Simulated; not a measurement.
# Au3Ge, a composed functional: a self-consistent calculation at fixed positions

Program: an electronic-structure code (development build), plane waves with its own PAW datasets. The system is an isolated atom, molecule or cluster in a periodic box.

## Input

Lengths are in Å, energies in eV and positions fractional. Keys for the starting density, mixing and convergence are left out.

```yaml
crystal:
  lattice:
    - [14.453277, 0.0, 0.0]
    - [0.0, 14.453277, 0.0]
    - [0.0, 0.0, 14.453277]
  atoms:
    - { symbol: Au, position: [0.349931362, 0.413340518, 0.453261544] }
    - { symbol: Au, position: [0.650068638, 0.413340518, 0.453261544] }
    - { symbol: Ge, position: [0.5, 0.5, 0.5] }
    - { symbol: Au, position: [0.5, 0.673266978, 0.453261544] }
kpoints:
  mp_grid: { grid: [1, 1, 1], shift: [0.0, 0.0, 0.0] }
magnetization:
  spin_polarized: false
scf:
  occupations: { method: fermi_dirac }
  lower_state_search: "off"
hamiltonian:
  pseudopotentials: { kind: paw }
  xc: { exchange: { pbe: 0.12, rpbe: 0.88 }, correlation: lda }
total_charge: -1
basis:
  ecutwfc: 420
```

## Result

- Free energy: -44103.1726 eV per cell, -11025.7931 eV per atom (its zero depends on the PAW datasets)
- Energy extrapolated to zero smearing: -44103.1713 eV per cell
- Valence electrons: 72
- k-points at the start of the run: 1
- Spin: not polarised

Electrons near each atom are the smooth valence density's integral over a sphere (radii in Å: Au 1.40, Ge 1.40). The spheres may overlap, only waves up to 11 Å⁻¹ are summed, and the values aren't ionic charges.

| Atom | Electrons |
|---|---|
| Au 1 | 17.74 |
| Au 2 | 17.74 |
| Ge 3 | 12.60 |
| Au 4 | 17.73 |

Long-wave Fourier components of the smooth valence density, as its integral over the cell times exp(-iG·r), in electrons:

| h k l | d, Å | Re | Im |
|---|---|---|---|
| 0 0 1 | 14.453 | -67.8 | -16.4 |
| 0 1 0 | 14.453 | -54.6 | -2.82 |
| 1 0 0 | 14.453 | -54.6 | 0.00 |
| 0 1 1 | 10.220 | 50.8 | 14.2 |
| 0 1 -1 | 10.220 | 52.4 | -8.96 |
| 1 0 1 | 10.220 | 51.6 | 11.6 |
| 1 0 -1 | 10.220 | 51.6 | -11.6 |
| 1 1 0 | 10.220 | 40.3 | -5.10 |
| 1 -1 0 | 10.220 | 40.3 | 5.10 |
| 1 1 1 | 8.345 | -39.7 | -2.87 |
| 1 1 -1 | 8.345 | -36.8 | 12.4 |
| 1 -1 1 | 8.345 | -36.8 | -12.4 |
| 1 -1 -1 | 8.345 | -39.7 | 2.87 |
| 0 0 2 | 7.227 | 56.5 | 29.1 |

This state isn't known to be the ground state.
